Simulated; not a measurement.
# F6KTlCs2, RPBE: a self-consistent calculation at fixed positions

Program: an electronic-structure code (development build), plane waves with its own PAW datasets. The cell is a known structure type with other elements put in, at an estimated volume. It was generated, and needn't be a real material.

## Input

Lengths are in Å, energies in eV and positions fractional. Keys for the starting density, mixing and convergence are left out.

```yaml
crystal:
  lattice:
    - [0.0, 4.725681, 4.725681]
    - [4.725681, 0.0, 4.725681]
    - [4.725681, 4.725681, 0.0]
  atoms:
    - { symbol: F, position: [0.77, 0.23, 0.23] }
    - { symbol: F, position: [0.23, 0.77, 0.23] }
    - { symbol: F, position: [0.23, 0.77, 0.77] }
    - { symbol: F, position: [0.77, 0.23, 0.77] }
    - { symbol: F, position: [0.23, 0.23, 0.77] }
    - { symbol: F, position: [0.77, 0.77, 0.23] }
    - { symbol: K, position: [0.5, 0.5, 0.5] }
    - { symbol: Tl, position: [0.0, 0.0, 0.0] }
    - { symbol: Cs, position: [0.25, 0.25, 0.25] }
    - { symbol: Cs, position: [0.75, 0.75, 0.75] }
kpoints:
  mp_grid: { grid: [4, 4, 4], shift: [0.0, 0.0, 0.0] }
magnetization:
  spin_polarized: false
scf:
  occupations: { method: fermi_dirac, width: 0.0806 }
  lower_state_search: "off"
hamiltonian:
  pseudopotentials: { kind: paw }
  xc: rpbe
basis:
  ecutwfc: 420
```

## Result

- Free energy: -29232.3348 eV per cell, -2923.2335 eV per atom (its zero depends on the PAW datasets)
- Energy extrapolated to zero smearing: -29232.3348 eV per cell
- Valence electrons: 82
- k-points at the start of the run: 8
- Spin: not polarised

Electrons near each atom are the smooth valence density's integral over a sphere (radii in Å: F 0.96, K 1.40, Tl 1.40, Cs 1.40). The spheres may overlap, only waves up to 11 Å⁻¹ are summed, and the values aren't ionic charges.

| Atom | Electrons |
|---|---|
| F 1 | 6.69 |
| F 2 | 6.69 |
| F 3 | 6.69 |
| F 4 | 6.69 |
| F 5 | 6.69 |
| F 6 | 6.69 |
| K 7 | 7.90 |
| Tl 8 | 11.29 |
| Cs 9 | 6.71 |
| Cs 10 | 6.71 |

Long-wave Fourier components of the smooth valence density, as its integral over the cell times exp(-iG·r), in electrons:

| h k l | d, Å | Re | Im |
|---|---|---|---|
| 0 0 1 | 5.457 | 7.98 | 0.00 |
| 0 1 0 | 5.457 | 7.98 | 0.00 |
| 1 0 0 | 5.457 | 7.98 | 0.00 |
| 1 1 1 | 5.457 | 7.98 | 0.00 |
| 0 1 1 | 4.726 | 18.7 | 0.00 |
| 1 0 1 | 4.726 | 18.7 | 0.00 |
| 1 1 0 | 4.726 | 18.7 | 0.00 |
| 0 1 -1 | 3.342 | 9.51 | 0.00 |
| 1 0 -1 | 3.342 | 9.51 | 0.00 |
| 1 1 2 | 3.342 | 9.51 | 0.00 |
| 1 2 1 | 3.342 | 9.51 | 0.00 |
| 1 -1 0 | 3.342 | 9.51 | 0.00 |
| 2 1 1 | 3.342 | 9.51 | 0.00 |
| 0 1 2 | 2.850 | 0.41 | 0.00 |

This state isn't known to be the ground state.
